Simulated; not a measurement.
# In2Tl2, PBE0 with spin-orbit coupling: a self-consistent calculation at fixed positions

Program: an electronic-structure code (development build), plane waves with its own PAW datasets. The cell is a known structure type with other elements put in, then strained and with its atoms displaced. It was generated, and needn't be a real material.

## Input

Lengths are in Å, energies in eV and positions fractional. Keys for the starting density, mixing and convergence are left out.

```yaml
crystal:
  lattice:
    - [3.506057, 0.011641, 0.013573]
    - [-1.742947, 3.062632, -0.00309]
    - [-1.70879, 1.029852, 10.597582]
  atoms:
    - { symbol: In, position: [0.358954, 0.590031, 0.1338] }
    - { symbol: In, position: [0.642425, 0.369196, 0.876829] }
    - { symbol: Tl, position: [0.838213, 0.094018, 0.63037] }
    - { symbol: Tl, position: [0.140453, 0.867303, 0.371876] }
kpoints:
  mp_grid: { grid: [4, 4, 1], shift: [0, 0, 0] }
magnetization:
  noncollinear: true
  spin_orbit: true
scf:
  occupations: { method: gaussian, width: 0.0268 }
hamiltonian:
  pseudopotentials: { kind: paw_fr }
  xc: pbe0
basis:
  ecutwfc: 420
```

## Result

The hybrid ran on the mesh above. Its free energy and density were then corrected to a 6×6×2 mesh, by adding the change that a PBE run showed between the two meshes.

- Free energy: -34105.6258 eV per cell, -8526.4064 eV per atom (its zero depends on the PAW datasets)
- Valence electrons: 52
- k-points at the start of the run: 10
- Spin: spinor wavefunctions, with every site's spin moment under 0.01 μB

Electrons near each atom are the smooth valence density's integral over a sphere (radii in Å: In 1.40, Tl 1.40). The spheres may overlap, only waves up to 11 Å⁻¹ are summed, and the values aren't ionic charges.

| Atom | Electrons |
|---|---|
| In 1 | 11.32 |
| In 2 | 11.31 |
| Tl 3 | 11.26 |
| Tl 4 | 11.27 |

Long-wave Fourier components of the smooth valence density, as its integral over the cell times exp(-iG·r), in electrons:

| h k l | d, Å | Re | Im |
|---|---|---|---|
| 0 0 1 | 10.603 | 0.16 | -0.45 |
| 0 0 2 | 5.301 | -2.02 | 0.07 |
| 0 0 3 | 3.534 | -0.52 | 1.02 |
| 0 1 0 | 3.054 | -1.07 | -0.21 |
| 1 0 0 | 3.041 | -1.43 | 0.59 |
| 1 -1 -1 | 3.020 | -0.10 | 0.58 |
| 0 1 1 | 3.014 | -1.68 | -0.17 |
| 1 0 -1 | 2.994 | 4.53 | 0.25 |
| 1 -1 0 | 2.985 | -1.45 | 0.10 |
| 0 1 -1 | 2.860 | -27.1 | -3.98 |
| 1 0 1 | 2.858 | -27.3 | -0.23 |
| 1 -1 -2 | 2.831 | -27.0 | 1.44 |
| 0 1 2 | 2.766 | 0.70 | -0.36 |
| 1 -1 1 | 2.745 | 1.53 | -1.13 |

This state isn't known to be the ground state.
